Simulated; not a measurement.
# Sm3Ge4Li4, LDA: a self-consistent calculation at fixed positions

Program: an electronic-structure code (development build), plane waves with its own PAW datasets. The cell matches entry 4328555 of the Crystallography Open Database, at 0.989 times its volume per atom.

## Input

Lengths are in Å, energies in eV and positions fractional. Keys for the starting density, mixing and convergence are left out.

```yaml
crystal:
  lattice:
    - [-2.17574661, 3.37371746, 7.23002083]
    - [2.17574661, -3.37371746, 7.23002083]
    - [2.17574661, 3.37371746, -7.23002083]
  atoms:
    - { symbol: Sm, position: [0.0, 0.0, 0.0] }
    - { symbol: Sm, position: [0.3698, 0.8698, 0.5] }
    - { symbol: Sm, position: [0.6302, 0.1302, 0.5] }
    - { symbol: Ge, position: [0.686, 0.5, 0.186] }
    - { symbol: Ge, position: [0.314, 0.5, 0.814] }
    - { symbol: Ge, position: [0.21366, 0.21366, 0.0] }
    - { symbol: Ge, position: [0.78634, 0.78634, 0.0] }
    - { symbol: Li, position: [0.6396, 0.3293, 0.3103] }
    - { symbol: Li, position: [0.019, 0.3293, 0.6897] }
    - { symbol: Li, position: [0.3604, 0.6707, 0.6897] }
    - { symbol: Li, position: [0.981, 0.6707, 0.3103] }
kpoints:
  mp_grid: { grid: [3, 4, 5], shift: [0.0, 0.5, 0.0] }
magnetization:
  spin_polarized: false
scf:
  occupations: { method: fermi_dirac, width: 0.0974 }
  lower_state_search: "off"
hamiltonian:
  pseudopotentials: { kind: paw }
  xc: lda
basis:
  ecutwfc: 420
```

## Result

- Free energy: -41809.4414 eV per cell, -3800.8583 eV per atom (its zero depends on the PAW datasets)
- Energy extrapolated to zero smearing: -41808.2638 eV per cell
- Valence electrons: 116
- k-points at the start of the run: 30
- Spin: not polarised

Electrons near each atom are the smooth valence density's integral over a sphere (radii in Å: Sm 1.40, Ge 1.40, Li 1.40). The spheres may overlap, only waves up to 11 Å⁻¹ are summed, and the values aren't ionic charges.

| Atom | Electrons |
|---|---|
| Sm 1 | 13.66 |
| Sm 2 | 13.73 |
| Sm 3 | 13.73 |
| Ge 4 | 13.09 |
| Ge 5 | 13.09 |
| Ge 6 | 12.99 |
| Ge 7 | 12.99 |
| Li 8 | 3.01 |
| Li 9 | 3.01 |
| Li 10 | 3.01 |
| Li 11 | 3.01 |

Long-wave Fourier components of the smooth valence density, as its integral over the cell times exp(-iG·r), in electrons:

| h k l | d, Å | Re | Im |
|---|---|---|---|
| 1 1 -1 | 7.230 | 9.01 | 0.00 |
| 0 1 -1 | 6.114 | -7.25 | 0.00 |
| 1 0 0 | 6.114 | -7.25 | 0.00 |
| 0 1 0 | 4.167 | 4.67 | 0.00 |
| 1 0 -1 | 4.167 | 4.67 | 0.00 |
| 1 2 -2 | 3.922 | 1.38 | 0.00 |
| 2 1 -1 | 3.922 | 1.38 | 0.00 |
| 0 0 1 | 3.657 | 16.7 | 0.00 |
| 1 -1 0 | 3.657 | 16.7 | 0.00 |
| 2 2 -2 | 3.615 | 21.1 | 0.00 |
| 1 -1 1 | 3.374 | 29.3 | 0.00 |
| 2 0 -1 | 3.263 | 1.79 | 0.00 |
| 0 2 -1 | 3.263 | 1.79 | 0.00 |
| 1 1 0 | 3.263 | 1.79 | 0.00 |

This state isn't known to be the ground state.
